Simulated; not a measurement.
# Rh3BaB, r2SCAN with spin-orbit coupling: a self-consistent calculation at fixed positions

Program: an electronic-structure code (development build), plane waves with its own PAW datasets. The cell is a known structure type with other elements put in, at an estimated volume. It was generated, and needn't be a real material.

## Input

Lengths are in Å, energies in eV and positions fractional. Keys for the starting density, mixing and convergence are left out.

```yaml
crystal:
  lattice:
    - [4.277419, 0.0, 0.0]
    - [0.0, 4.277419, 0.0]
    - [0.0, 0.0, 4.277419]
  atoms:
    - { symbol: Rh, position: [0.0, 0.5, 0.5], spin: 1, spin_axis: [0.0, 0.0, 1.0] }
    - { symbol: Rh, position: [0.5, 0.0, 0.5], spin: 1, spin_axis: [0.0, 0.0, 1.0] }
    - { symbol: Rh, position: [0.5, 0.5, 0.0], spin: 1, spin_axis: [0.0, 0.0, 1.0] }
    - { symbol: Ba, position: [0.0, 0.0, 0.0] }
    - { symbol: B, position: [0.5, 0.5, 0.5] }
kpoints:
  mp_grid: { grid: [4, 4, 4], shift: [0.0, 0.0, 0.0] }
magnetization:
  noncollinear: true
  spin_orbit: true
scf:
  occupations: { method: cold, width: 0.2895 }
hamiltonian:
  pseudopotentials: { kind: paw_fr }
  xc: r2scan
basis:
  ecutwfc: 500
```

## Result

- Free energy: -25333.6199 eV per cell, -5066.7240 eV per atom (its zero depends on the PAW datasets)
- Energy extrapolated to zero smearing: -25333.6261 eV per cell
- Valence electrons: 64
- k-points at the start of the run: 18
- Spin: spinor wavefunctions
- Total spin moment of the cell: about (0.0, 0.0, 0.1) μB

Electrons near each atom are the smooth valence density's integral over a sphere (radii in Å: Rh 1.40, Ba 1.40, B 1.15). The spheres may overlap, only waves up to 11 Å⁻¹ are summed, and the values aren't ionic charges. The spin moments are the program's own, under a smooth weight round each atom that overlaps its neighbours', so an atom can show some of a neighbour's spin and they needn't add up to the total.

| Atom | Electrons | Spin moment (x, y, z), μB |
|---|---|---|
| Rh 1 | 16.41 | 0.00, 0.00, 0.03 |
| Rh 2 | 16.41 | 0.00, 0.00, 0.03 |
| Rh 3 | 16.41 | 0.00, 0.00, 0.03 |
| Ba 4 | 7.63 | 0.00, 0.00, 0.00 |
| B 5 | 3.22 | 0.00, 0.00, 0.00 |

Long-wave Fourier components of the smooth valence density, as its integral over the cell times exp(-iG·r), in electrons:

| h k l | d, Å | Re | Im |
|---|---|---|---|
| 0 0 1 | 4.277 | -9.72 | 0.00 |
| 0 1 0 | 4.277 | -9.72 | 0.00 |
| 1 0 0 | 4.277 | -9.72 | 0.00 |
| 0 1 1 | 3.025 | -5.99 | 0.00 |
| 0 1 -1 | 3.025 | -5.99 | 0.00 |
| 1 0 1 | 3.025 | -5.99 | 0.00 |
| 1 0 -1 | 3.025 | -5.99 | 0.00 |
| 1 1 0 | 3.025 | -5.99 | 0.00 |
| 1 -1 0 | 3.025 | -5.99 | 0.00 |
| 1 1 1 | 2.470 | 27.8 | 0.00 |
| 1 1 -1 | 2.470 | 27.8 | 0.00 |
| 1 -1 1 | 2.470 | 27.8 | 0.00 |
| 1 -1 -1 | 2.470 | 27.8 | 0.00 |
| 0 0 2 | 2.139 | 24.0 | 0.00 |

This state isn't known to be the ground state.
